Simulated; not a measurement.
# Na8In4, r2SCAN: a self-consistent calculation at fixed positions

Program: an electronic-structure code (development build), plane waves with its own PAW datasets. The cell is a known structure type with other elements put in, then strained and with its atoms displaced. It was generated, and needn't be a real material.

## Input

Lengths are in Å, energies in eV and positions fractional. Keys for the starting density, mixing and convergence are left out.

```yaml
crystal:
  lattice:
    - [7.119598, 0.067406, -0.039854]
    - [0.049768, 5.204339, 0.028114]
    - [-0.054728, 0.052288, 9.900804]
  atoms:
    - { symbol: Na, position: [0.087851, 0.224032, 0.70759] }
    - { symbol: Na, position: [0.457968, 0.712336, 0.200148] }
    - { symbol: Na, position: [0.558017, 0.249625, 0.808495] }
    - { symbol: Na, position: [0.938807, 0.729194, 0.319123] }
    - { symbol: In, position: [0.201647, 0.312072, 0.365039] }
    - { symbol: In, position: [0.271606, 0.774979, 0.875787] }
    - { symbol: In, position: [0.717448, 0.274901, 0.097326] }
    - { symbol: In, position: [0.79469, 0.771975, 0.586675] }
    - { symbol: Na, position: [0.154983, 0.232023, 0.031736] }
    - { symbol: Na, position: [0.312093, 0.788427, 0.565462] }
    - { symbol: Na, position: [0.689981, 0.289315, 0.446389] }
    - { symbol: Na, position: [0.843155, 0.775334, 0.933668] }
kpoints:
  mp_grid: { grid: [3, 4, 2], shift: [0.0, 0.0, 0.0] }
magnetization:
  spin_polarized: false
scf:
  occupations: { method: fermi_dirac }
  lower_state_search: "off"
hamiltonian:
  pseudopotentials: { kind: paw }
  xc: r2scan
basis:
  ecutwfc: 500
```

## Result

- Free energy: -34356.2752 eV per cell, -2863.0229 eV per atom (its zero depends on the PAW datasets)
- Energy extrapolated to zero smearing: -34356.1896 eV per cell
- Valence electrons: 124
- k-points at the start of the run: 14
- Spin: not polarised

Electrons near each atom are the smooth valence density's integral over a sphere (radii in Å: Na 1.40, In 1.40). The spheres may overlap, only waves up to 11 Å⁻¹ are summed, and the values aren't ionic charges.

| Atom | Electrons |
|---|---|
| Na 1 | 8.26 |
| Na 2 | 8.23 |
| Na 3 | 8.24 |
| Na 4 | 8.31 |
| In 5 | 11.35 |
| In 6 | 11.39 |
| In 7 | 11.36 |
| In 8 | 11.37 |
| Na 9 | 8.29 |
| Na 10 | 8.26 |
| Na 11 | 8.28 |
| Na 12 | 8.27 |

Long-wave Fourier components of the smooth valence density, as its integral over the cell times exp(-iG·r), in electrons:

| h k l | d, Å | Re | Im |
|---|---|---|---|
| 0 0 1 | 9.900 | 0.32 | 1.47 |
| 1 0 0 | 7.118 | 4.82 | -0.42 |
| 1 0 -1 | 5.811 | -7.74 | -1.67 |
| 1 0 1 | 5.749 | 0.41 | -1.23 |
| 0 1 0 | 5.203 | -2.06 | 0.50 |
| 0 0 2 | 4.950 | 7.17 | 6.27 |
| 0 1 1 | 4.627 | -3.79 | 5.66 |
| 0 1 -1 | 4.585 | 9.26 | -16.5 |
| 1 1 0 | 4.239 | 2.46 | -0.80 |
| 1 -1 0 | 4.163 | 2.13 | -2.76 |
| 1 0 -2 | 4.086 | -8.05 | 4.45 |
| 1 0 2 | 4.043 | 15.5 | 13.1 |
| 1 1 1 | 3.900 | 8.38 | -0.73 |
| 1 1 -1 | 3.894 | 8.95 | -4.72 |

This state isn't known to be the ground state.
